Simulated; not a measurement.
# Dy2P2O8, PBE: a self-consistent calculation at fixed positions

Program: an electronic-structure code (development build), plane waves with its own PAW datasets. The cell is a slab in vacuum. It was generated, and needn't be a real material.

## Input

Lengths are in Å, energies in eV and positions fractional. Keys for the starting density, mixing and convergence are left out.

```yaml
crystal:
  lattice:
    - [8.985824, 0.0, 0.0]
    - [-3.568496, -8.184785, 0.0]
    - [0.0, 0.0, 11.170427]
  atoms:
    - { symbol: Dy, position: [0.247364, 0.973664, 0.072905] }
    - { symbol: Dy, position: [0.189054, 0.547261, 0.140351] }
    - { symbol: P, position: [0.669933, 0.048265, 0.157078] }
    - { symbol: P, position: [0.750844, 0.471684, 0.058812] }
    - { symbol: O, position: [0.781547, 0.128837, 0.039345] }
    - { symbol: O, position: [0.929477, 0.480428, 0.069253] }
    - { symbol: O, position: [0.665558, 0.872729, 0.156463] }
    - { symbol: O, position: [0.024323, 0.018784, 0.127746] }
    - { symbol: O, position: [0.307389, 0.755608, 0.019381] }
    - { symbol: O, position: [0.414528, 0.511833, 0.095687] }
    - { symbol: O, position: [0.77922, 0.644106, 0.057853] }
    - { symbol: O, position: [0.496105, 0.03712, 0.139324] }
kpoints:
  mp_grid: { grid: [3, 3, 1], shift: [0.5, 0.0, 0.0] }
magnetization:
  spin_polarized: false
scf:
  occupations: { method: fermi_dirac }
  lower_state_search: "off"
hamiltonian:
  pseudopotentials: { kind: paw }
  xc: pbe
basis:
  ecutwfc: 420
```

## Result

- Free energy: -27246.9385 eV per cell, -2270.5782 eV per atom (its zero depends on the PAW datasets)
- Energy extrapolated to zero smearing: -27246.0666 eV per cell
- Valence electrons: 98
- k-points at the start of the run: 5
- Spin: not polarised

Electrons near each atom are the smooth valence density's integral over a sphere (radii in Å: Dy 1.40, P 1.39, O 0.95). The spheres may overlap, only waves up to 11 Å⁻¹ are summed, and the values aren't ionic charges.

| Atom | Electrons |
|---|---|
| Dy 1 | 17.83 |
| Dy 2 | 17.88 |
| P 3 | 7.64 |
| P 4 | 6.97 |
| O 5 | 5.57 |
| O 6 | 5.78 |
| O 7 | 5.65 |
| O 8 | 5.31 |
| O 9 | 5.47 |
| O 10 | 5.32 |
| O 11 | 5.80 |
| O 12 | 5.84 |

Long-wave Fourier components of the smooth valence density, as its integral over the cell times exp(-iG·r), in electrons:

| h k l | d, Å | Re | Im |
|---|---|---|---|
| 0 0 1 | 11.170 | 74.8 | -52.2 |
| 1 0 0 | 8.237 | 2.38 | -17.3 |
| 0 1 0 | 8.185 | 4.95 | 14.7 |
| 1 -1 0 | 7.493 | -21.2 | 2.98 |
| 1 0 1 | 6.630 | -7.73 | -13.9 |
| 1 0 -1 | 6.630 | 13.3 | -12.7 |
| 0 1 1 | 6.602 | 10.9 | 9.01 |
| 0 1 -1 | 6.602 | -3.44 | 13.7 |
| 1 -1 1 | 6.223 | -8.49 | 7.08 |
| 1 -1 -1 | 6.223 | -23.9 | -13.3 |
| 0 0 2 | 5.585 | 25.4 | -69.3 |
| 1 1 0 | 4.907 | 1.44 | -1.19 |
| 1 0 2 | 4.623 | -12.6 | -5.61 |
| 1 0 -2 | 4.623 | 18.2 | -0.85 |

This state isn't known to be the ground state.
